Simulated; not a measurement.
# CClH3, a composed functional: a self-consistent calculation at fixed positions

Program: an electronic-structure code (development build), plane waves with its own PAW datasets. The system is an isolated atom, molecule or cluster in a periodic box.

## Input

Lengths are in Å, energies in eV and positions fractional. Keys for the starting density, mixing and convergence are left out.

```yaml
crystal:
  lattice:
    - [11.951191, 0.0, 0.0]
    - [0.0, 12.167272, 0.0]
    - [0.0, 0.0, 12.643465]
  atoms:
    - { symbol: C, position: [0.497060921, 0.492492927, 0.53262685] }
    - { symbol: Cl, position: [0.54753039, 0.436640746, 0.415211647] }
    - { symbol: H, position: [0.439262826, 0.568538145, 0.520930543] }
    - { symbol: H, position: [0.442378141, 0.431461855, 0.571520001] }
    - { symbol: H, position: [0.560737174, 0.517929768, 0.584788353] }
kpoints:
  mp_grid: { grid: [1, 1, 1], shift: [0, 0, 0] }
magnetization:
  spin_polarized: false
scf:
  occupations: { method: fermi_dirac }
hamiltonian:
  pseudopotentials: { kind: paw }
  xc: { exchange: pbe, correlation: pbe, exx: { coeff: 0.348 } }
total_charge: 1
basis:
  ecutwfc: 420
```

## Result

- Free energy: -1370.0827 eV per cell, -274.0165 eV per atom (its zero depends on the PAW datasets)
- Valence electrons: 13
- k-points at the start of the run: 1
- Spin: not polarised

Electrons near each atom are the smooth valence density's integral over a sphere (radii in Å: C 1.06, Cl 1.28, H 0.66). The spheres may overlap, only waves up to 11 Å⁻¹ are summed, and the values aren't ionic charges.

| Atom | Electrons |
|---|---|
| C 1 | 4.44 |
| Cl 2 | 6.06 |
| H 3 | 0.71 |
| H 4 | 0.81 |
| H 5 | 0.91 |

Long-wave Fourier components of the smooth valence density, as its integral over the cell times exp(-iG·r), in electrons:

| h k l | d, Å | Re | Im |
|---|---|---|---|
| 0 0 1 | 12.643 | -11.5 | -1.53 |
| 0 1 0 | 12.167 | -11.9 | -2.53 |
| 1 0 0 | 11.951 | -12.1 | 1.50 |
| 0 1 1 | 8.767 | 9.44 | 3.35 |
| 0 1 -1 | 8.767 | 11.6 | 0.85 |
| 1 0 1 | 8.685 | 11.6 | 0.16 |
| 1 0 -1 | 8.685 | 9.78 | -2.55 |
| 1 1 0 | 8.526 | 11.7 | 0.98 |
| 1 -1 0 | 8.526 | 10.5 | -3.67 |
| 1 1 1 | 7.069 | -10.1 | -2.32 |
| 1 1 -1 | 7.069 | -10.6 | 0.61 |
| 1 -1 1 | 7.069 | -11.1 | 2.27 |
| 1 -1 -1 | 7.069 | -7.51 | 3.74 |
| 0 0 2 | 6.322 | 7.60 | 2.04 |

A later search on this cell and these settings reached a state 11 meV per atom lower, so the state above isn't the ground state.
